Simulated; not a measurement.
# GdPd2Al3, PBE: a self-consistent calculation at fixed positions

Program: an electronic-structure code (development build), plane waves with its own PAW datasets. The cell is strained, with displaced atoms. It was generated, and needn't be a real material.

## Input

Lengths are in Å, energies in eV and positions fractional. Keys for the starting density, mixing and convergence are left out.

```yaml
crystal:
  lattice:
    - [5.328691, 0.000151, -0.003589]
    - [-2.664215, 4.633917, 0.020752]
    - [-0.002792, 0.017026, 4.167051]
  atoms:
    - { symbol: Gd, position: [0.995719, 0.99496, 0.067778] }
    - { symbol: Pd, position: [0.283262, 0.653197, 0.000359] }
    - { symbol: Pd, position: [0.674528, 0.319081, 0.008628] }
    - { symbol: Al, position: [0.552858, 0.019263, 0.495937] }
    - { symbol: Al, position: [0.424174, 0.450134, 0.498906] }
    - { symbol: Al, position: [0.007765, 0.507015, 0.535836] }
kpoints:
  mp_grid: { grid: [4, 4, 4], shift: [0.0, 0.0, 0.0] }
magnetization:
  spin_polarized: false
scf:
  occupations: { method: methfessel_paxton, width: 0.0184 }
  lower_state_search: "off"
hamiltonian:
  pseudopotentials: { kind: paw }
  xc: pbe
basis:
  ecutwfc: 420
```

## Result

- Free energy: -24886.7319 eV per cell, -4147.7886 eV per atom (its zero depends on the PAW datasets)
- Energy extrapolated to zero smearing: -24886.7317 eV per cell
- Valence electrons: 63
- k-points at the start of the run: 36
- Spin: not polarised

Electrons near each atom are the smooth valence density's integral over a sphere (radii in Å: Gd 1.40, Pd 1.40, Al 1.40). The spheres may overlap, only waves up to 11 Å⁻¹ are summed, and the values aren't ionic charges.

| Atom | Electrons |
|---|---|
| Gd 1 | 15.88 |
| Pd 2 | 17.58 |
| Pd 3 | 17.54 |
| Al 4 | 2.38 |
| Al 5 | 2.31 |
| Al 6 | 2.63 |

Long-wave Fourier components of the smooth valence density, as its integral over the cell times exp(-iG·r), in electrons:

| h k l | d, Å | Re | Im |
|---|---|---|---|
| 0 1 0 | 4.634 | -2.31 | -1.50 |
| 1 0 0 | 4.620 | 2.79 | -1.24 |
| 1 -1 0 | 4.619 | -6.94 | -0.31 |
| 0 0 1 | 4.167 | 36.6 | -6.02 |
| 0 1 1 | 3.111 | -1.92 | -4.81 |
| 1 -1 -1 | 3.102 | -4.61 | 3.18 |
| 1 0 1 | 3.099 | 3.08 | -4.69 |
| 1 0 -1 | 3.090 | 1.69 | 3.30 |
| 1 -1 1 | 3.086 | -5.60 | -5.18 |
| 0 1 -1 | 3.086 | -1.00 | 3.88 |
| 1 1 0 | 2.673 | 29.3 | 5.43 |
| 1 -2 0 | 2.672 | 29.8 | -1.18 |
| 2 -1 0 | 2.664 | 28.4 | 3.43 |
| 0 2 0 | 2.317 | -0.85 | -1.11 |

A later search on this cell and these settings reached a state 4.3 meV per atom lower, so the state above isn't the ground state.
